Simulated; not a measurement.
# Cs3O6, PBE: a self-consistent calculation at fixed positions

Program: an electronic-structure code (development build), plane waves with its own PAW datasets. The cell is a slab in vacuum. It was generated, and needn't be a real material.

## Input

Lengths are in Å, energies in eV and positions fractional. Keys for the starting density, mixing and convergence are left out.

```yaml
crystal:
  lattice:
    - [4.327062, 0.0, 0.0]
    - [-2.192044, 4.214847, 0.0]
    - [0.0, 0.0, 23.270794]
  atoms:
    - { symbol: Cs, position: [0.064798, 0.91498, 0.03226] }
    - { symbol: Cs, position: [0.340474, 0.393857, 0.18973] }
    - { symbol: Cs, position: [0.619566, 0.918236, 0.350182] }
    - { symbol: O, position: [0.778399, 0.267712, 0.094028] }
    - { symbol: O, position: [0.031384, 0.783491, 0.250358] }
    - { symbol: O, position: [0.332319, 0.281423, 0.418022] }
    - { symbol: O, position: [0.622315, 0.03439, 0.121306] }
    - { symbol: O, position: [0.910125, 0.520315, 0.279128] }
    - { symbol: O, position: [0.215797, 0.036784, 0.440471] }
kpoints:
  mp_grid: { grid: [5, 4, 1], shift: [0.0, 0.0, 0.0] }
magnetization:
  spin_polarized: false
scf:
  occupations: { method: fermi_dirac }
  lower_state_search: "off"
hamiltonian:
  pseudopotentials: { kind: paw }
  xc: pbe
basis:
  ecutwfc: 420
```

## Result

- Free energy: -20406.8402 eV per cell, -2267.4267 eV per atom (its zero depends on the PAW datasets)
- Energy extrapolated to zero smearing: -20406.5718 eV per cell
- Valence electrons: 63
- k-points at the start of the run: 11
- Spin: not polarised

Electrons near each atom are the smooth valence density's integral over a sphere (radii in Å: Cs 1.40, O 0.95). The spheres may overlap, only waves up to 11 Å⁻¹ are summed, and the values aren't ionic charges.

| Atom | Electrons |
|---|---|
| Cs 1 | 6.70 |
| Cs 2 | 6.72 |
| Cs 3 | 6.71 |
| O 4 | 6.18 |
| O 5 | 5.83 |
| O 6 | 6.18 |
| O 7 | 6.18 |
| O 8 | 5.83 |
| O 9 | 6.17 |

Long-wave Fourier components of the smooth valence density, as its integral over the cell times exp(-iG·r), in electrons:

| h k l | d, Å | Re | Im |
|---|---|---|---|
| 0 0 1 | 23.271 | 4.03 | -41.5 |
| 0 0 2 | 11.635 | -2.58 | -1.39 |
| 0 0 3 | 7.757 | 1.71 | -13.7 |
| 0 0 4 | 5.818 | -2.39 | 0.08 |
| 0 0 5 | 4.654 | 0.41 | -11.5 |
| 0 1 0 | 4.215 | 8.97 | -4.71 |
| 0 1 1 | 4.147 | -0.62 | -1.14 |
| 0 1 -1 | 4.147 | 1.69 | 1.25 |
| 0 1 2 | 3.963 | 7.44 | -6.11 |
| 0 1 -2 | 3.963 | 15.8 | -8.16 |
| 0 0 6 | 3.878 | -12.3 | 5.04 |
| 1 -1 0 | 3.860 | -0.71 | -9.03 |
| 1 0 0 | 3.839 | 3.43 | -1.46 |
| 1 -1 1 | 3.808 | -11.9 | 5.67 |

This state isn't known to be the ground state.
